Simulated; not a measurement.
# Ir6Sn4B2, r2SCAN: a self-consistent calculation at fixed positions

Program: an electronic-structure code (development build), plane waves with its own PAW datasets. The cell is a crystal's, with a point defect. It was generated, and needn't be a real material.

## Input

Lengths are in Å, energies in eV and positions fractional. Keys for the starting density, mixing and convergence are left out.

```yaml
crystal:
  lattice:
    - [6.637325, 0.003723, -0.003413]
    - [-3.315438, 5.805511, -0.061759]
    - [-0.002896, -0.062187, 5.528427]
  atoms:
    - { symbol: Ir, position: [0.259832, 0.000259, 0.259938] }
    - { symbol: Ir, position: [0.74678, 0.760057, 0.743197] }
    - { symbol: Ir, position: [0.987679, 0.257147, 0.255608] }
    - { symbol: Ir, position: [0.2534, 0.008931, 0.742438] }
    - { symbol: Ir, position: [0.756203, 0.762216, 0.258318] }
    - { symbol: Ir, position: [0.012534, 0.27322, 0.743888] }
    - { symbol: Sn, position: [0.656533, 0.319414, 0.503615] }
    - { symbol: Sn, position: [0.967455, 0.585964, 7.4e-05] }
    - { symbol: Sn, position: [0.591728, 0.98867, 0.007285] }
    - { symbol: Sn, position: [0.427989, 0.416132, 0.987195] }
    - { symbol: B, position: [0.003498, 0.005159, 0.003028] }
    - { symbol: B, position: [0.99187, 0.000651, 0.512384] }
kpoints:
  mp_grid: { grid: [3, 3, 3], shift: [0.0, 0.0, 0.0] }
magnetization:
  spin_polarized: false
scf:
  occupations: { method: fermi_dirac }
  lower_state_search: "off"
hamiltonian:
  pseudopotentials: { kind: paw }
  xc: r2scan
basis:
  ecutwfc: 500
```

## Result

- Free energy: -96159.9308 eV per cell, -8013.3276 eV per atom (its zero depends on the PAW datasets)
- Energy extrapolated to zero smearing: -96159.8460 eV per cell
- Valence electrons: 164
- k-points at the start of the run: 14
- Spin: not polarised

Electrons near each atom are the smooth valence density's integral over a sphere (radii in Å: Ir 1.40, Sn 1.40, B 1.15). The spheres may overlap, only waves up to 11 Å⁻¹ are summed, and the values aren't ionic charges.

| Atom | Electrons |
|---|---|
| Ir 1 | 16.16 |
| Ir 2 | 16.33 |
| Ir 3 | 16.17 |
| Ir 4 | 16.23 |
| Ir 5 | 16.32 |
| Ir 6 | 16.17 |
| Sn 7 | 12.24 |
| Sn 8 | 12.44 |
| Sn 9 | 12.45 |
| Sn 10 | 12.38 |
| B 11 | 3.21 |
| B 12 | 3.38 |

Long-wave Fourier components of the smooth valence density, as its integral over the cell times exp(-iG·r), in electrons:

| h k l | d, Å | Re | Im |
|---|---|---|---|
| 0 1 0 | 5.806 | 19.7 | -10.5 |
| 1 0 0 | 5.765 | 17.5 | 13.4 |
| 1 -1 0 | 5.760 | 18.3 | -9.86 |
| 0 0 1 | 5.527 | 18.9 | 0.79 |
| 0 1 -1 | 4.048 | -5.48 | 12.2 |
| 1 0 -1 | 4.014 | -5.16 | -4.49 |
| 1 -1 1 | 4.008 | -1.28 | 10.3 |
| 1 -1 -1 | 3.968 | -1.05 | 4.22 |
| 1 0 1 | 3.966 | -0.39 | -5.62 |
| 0 1 1 | 3.960 | -3.05 | 6.89 |
| 1 1 0 | 3.345 | -24.9 | -26.0 |
| 1 -2 0 | 3.342 | -17.9 | -29.4 |
| 2 -1 0 | 3.319 | -23.5 | 26.4 |
| 0 2 0 | 2.903 | -5.88 | 11.9 |

This state isn't known to be the ground state.
